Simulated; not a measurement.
# Ag2Sn2Dy2, r2SCAN: a self-consistent calculation at fixed positions

Program: an electronic-structure code (development build), plane waves with its own PAW datasets. The cell is strained, with displaced atoms. It was generated, and needn't be a real material.

## Input

Lengths are in Å, energies in eV and positions fractional. Keys for the starting density, mixing and convergence are left out.

```yaml
crystal:
  lattice:
    - [4.683978, 0.035296, -0.019198]
    - [-2.311422, 3.938618, -0.071035]
    - [-0.030106, -0.146014, 7.220859]
  atoms:
    - { symbol: Ag, position: [0.704551, 0.327038, 0.317592] }
    - { symbol: Ag, position: [0.346246, 0.616487, 0.792519] }
    - { symbol: Sn, position: [0.65066, 0.339674, 0.727806] }
    - { symbol: Sn, position: [0.345226, 0.696917, 0.245102] }
    - { symbol: Dy, position: [0.048793, 0.920959, 0.95799], spin: 5.0 }
    - { symbol: Dy, position: [0.028571, 0.991034, 0.452166], spin: 5.0 }
kpoints:
  mp_grid: { grid: [5, 5, 3], shift: [0.5, 0.5, 0.0] }
magnetization:
  spin_polarized: true
scf:
  occupations: { method: methfessel_paxton, width: 0.2717 }
hamiltonian:
  pseudopotentials: { kind: paw }
  xc: r2scan
basis:
  ecutwfc: 500
```

## Result

- Free energy: -48522.6362 eV per cell, -8087.1060 eV per atom (its zero depends on the PAW datasets)
- Energy extrapolated to zero smearing: -48522.6277 eV per cell
- Valence electrons: 106
- k-points at the start of the run: 38
- Spin: collinear
- Total spin moment of the cell: about 9.9 μB

Electrons near each atom are the smooth valence density's integral over a sphere (radii in Å: Ag 1.40, Sn 1.40, Dy 1.40). The spheres may overlap, only waves up to 11 Å⁻¹ are summed, and the values aren't ionic charges. The spin moments are the program's own, from other spheres that don't overlap.

| Atom | Electrons | Spin moment, μB |
|---|---|---|
| Ag 1 | 18.39 | 0.00 |
| Ag 2 | 18.40 | 0.01 |
| Sn 3 | 12.61 | -0.01 |
| Sn 4 | 12.56 | -0.01 |
| Dy 5 | 17.88 | 4.78 |
| Dy 6 | 17.89 | 4.82 |

Long-wave Fourier components of the smooth valence density, as the integral over the cell of the density times exp(-iG·r), in electrons:

| h k l | d, Å | Re | Im |
|---|---|---|---|
| 0 0 1 | 7.216 | -3.78 | 0.18 |
| 1 0 0 | 4.056 | 4.57 | -5.35 |
| 1 -1 0 | 4.003 | 2.35 | -11.1 |
| 0 1 0 | 3.954 | 1.17 | 5.72 |
| 0 0 2 | 3.608 | -16.3 | 29.9 |
| 1 0 -1 | 3.578 | -8.74 | -6.82 |
| 0 1 -1 | 3.528 | 4.28 | 21.6 |
| 1 -1 1 | 3.522 | -4.24 | 10.6 |
| 1 0 1 | 3.495 | 8.37 | -16.3 |
| 1 -1 -1 | 3.480 | 4.96 | -5.46 |
| 0 1 1 | 3.409 | -6.15 | 7.56 |
| 1 0 -2 | 2.734 | 34.7 | -11.3 |
| 0 1 -2 | 2.720 | 36.4 | -0.05 |
| 1 -1 2 | 2.699 | 34.4 | -8.77 |

This state isn't known to be the ground state. An open f shell has many self-consistent states, and a run often ends in a higher one.
